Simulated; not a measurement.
# Cd2Cl4, revPBE0: a self-consistent calculation at fixed positions

Program: an electronic-structure code (development build), plane waves with its own PAW datasets. The cell is strained, with displaced atoms. It was generated, and needn't be a real material.

## Input

Lengths are in Å, energies in eV and positions fractional. Keys for the starting density, mixing and convergence are left out.

```yaml
crystal:
  lattice:
    - [5.63907, 3.156628, -0.067772]
    - [-1.91155, 3.211811, -0.055847]
    - [-1.904633, 0.977113, 5.782843]
  atoms:
    - { symbol: Cd, position: [0.958574, 0.032835, 0.005283] }
    - { symbol: Cd, position: [0.466048, 0.516201, 0.009683] }
    - { symbol: Cl, position: [0.097414, 0.552921, 0.785249] }
    - { symbol: Cl, position: [0.608206, 0.046717, 0.716938] }
    - { symbol: Cl, position: [0.345543, 0.915821, 0.259346] }
    - { symbol: Cl, position: [0.853347, 0.363935, 0.259417] }
kpoints:
  mp_grid: { grid: [2, 4, 2], shift: [0, 0, 0] }
magnetization:
  spin_polarized: false
scf:
  occupations: { method: fermi_dirac }
hamiltonian:
  pseudopotentials: { kind: paw }
  xc: revpbe0
basis:
  ecutwfc: 420
```

## Result

The hybrid ran on the mesh above. Its free energy and density were then corrected to a 3×5×3 mesh, by adding the change that a revPBE run showed between the two meshes.

- Free energy: -20859.5187 eV per cell, -3476.5864 eV per atom (its zero depends on the PAW datasets)
- Valence electrons: 68
- k-points at the start of the run: 12
- Spin: not polarised

Electrons near each atom are the smooth valence density's integral over a sphere (radii in Å: Cd 1.40, Cl 1.28). The spheres may overlap, only waves up to 11 Å⁻¹ are summed, and the values aren't ionic charges.

| Atom | Electrons |
|---|---|
| Cd 1 | 18.77 |
| Cd 2 | 18.62 |
| Cl 3 | 6.36 |
| Cl 4 | 6.24 |
| Cl 5 | 6.27 |
| Cl 6 | 6.28 |

Long-wave Fourier components of the smooth valence density, as its integral over the cell times exp(-iG·r), in electrons:

| h k l | d, Å | Re | Im |
|---|---|---|---|
| 1 0 0 | 6.326 | 0.28 | 0.98 |
| 0 0 1 | 5.797 | 34.4 | -1.88 |
| 1 0 -1 | 4.784 | 2.24 | -1.03 |
| 1 0 1 | 3.898 | 0.96 | -0.10 |
| 0 1 0 | 3.587 | 0.72 | -2.47 |
| 0 1 1 | 3.525 | -3.22 | -1.32 |
| 1 -1 -1 | 3.207 | 30.0 | 11.7 |
| 1 1 0 | 3.164 | 23.8 | 0.99 |
| 2 0 0 | 3.163 | 24.3 | 12.5 |
| 1 -1 0 | 3.078 | 11.4 | 11.0 |
| 2 0 -1 | 3.049 | 10.2 | 8.88 |
| 1 1 1 | 2.966 | 14.2 | -3.02 |
| 0 0 2 | 2.898 | 13.5 | -1.63 |
| 1 0 -2 | 2.864 | -1.74 | -2.44 |

This state isn't known to be the ground state.
